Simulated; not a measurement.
# C2H4, PBE: a self-consistent calculation at fixed positions

Program: an electronic-structure code (development build), plane waves with its own PAW datasets. The system is an isolated atom, molecule or cluster in a periodic box.

## Input

Lengths are in Å, energies in eV and positions fractional. Keys for the starting density, mixing and convergence are left out.

```yaml
crystal:
  lattice:
    - [9.852148, 0.0, 0.0]
    - [0.0, 8.840077, 0.0]
    - [0.0, 0.0, 10.016981]
  atoms:
    - { symbol: C, position: [0.411231035, 0.578494341, 0.473822347], spin: 2.0 }
    - { symbol: C, position: [0.540477452, 0.50019597, 0.516732507] }
    - { symbol: H, position: [0.371567623, 0.525868624, 0.388350292] }
    - { symbol: H, position: [0.56575618, 0.414227445, 0.443217706] }
    - { symbol: H, position: [0.628432377, 0.585772555, 0.516541634] }
    - { symbol: H, position: [0.535386201, 0.445954775, 0.611649708] }
kpoints:
  mp_grid: { grid: [1, 1, 1], shift: [0.0, 0.0, 0.0] }
magnetization:
  spin_polarized: true
scf:
  occupations: { method: gaussian, width: 0.0189 }
hamiltonian:
  pseudopotentials: { kind: paw }
  xc: pbe
basis:
  ecutwfc: 420
```

## Result

- Free energy: -561.8699 eV per cell, -93.6450 eV per atom (its zero depends on the PAW datasets)
- Energy extrapolated to zero smearing: -561.8699 eV per cell
- Valence electrons: 12
- k-points at the start of the run: 1
- Spin: collinear
- Total spin moment of the cell: about 0.0 μB

Electrons near each atom are the smooth valence density's integral over a sphere (radii in Å: C 1.06, H 0.66). The spheres may overlap, only waves up to 11 Å⁻¹ are summed, and the values aren't ionic charges. The spin moments are the program's own, from other spheres that don't overlap.

| Atom | Electrons | Spin moment, μB |
|---|---|---|
| C 1 | 3.86 | 0.00 |
| C 2 | 4.61 | 0.00 |
| H 3 | 0.93 | 0.00 |
| H 4 | 0.88 | 0.00 |
| H 5 | 0.79 | 0.02 |
| H 6 | 0.89 | -0.01 |

Long-wave Fourier components of the smooth valence density, as its integral over the cell times exp(-iG·r), in electrons:

| h k l | d, Å | Re | Im |
|---|---|---|---|
| 0 0 1 | 10.017 | -10.9 | -0.41 |
| 1 0 0 | 9.852 | -10.0 | -0.57 |
| 0 1 0 | 8.840 | -10.4 | 1.75 |
| 1 0 1 | 7.024 | 8.23 | 0.60 |
| 1 0 -1 | 7.024 | 9.96 | 0.26 |
| 0 1 1 | 6.628 | 9.78 | -1.36 |
| 0 1 -1 | 6.628 | 9.14 | -2.00 |
| 1 1 0 | 6.580 | 9.79 | -0.86 |
| 1 -1 0 | 6.580 | 7.70 | 1.57 |
| 1 1 1 | 5.499 | -8.36 | 0.60 |
| 1 1 -1 | 5.499 | -9.41 | 1.30 |
| 1 -1 1 | 5.499 | -5.98 | -1.28 |
| 1 -1 -1 | 5.499 | -8.07 | -1.56 |
| 0 0 2 | 5.008 | 8.16 | 0.68 |

This state isn't known to be the ground state.
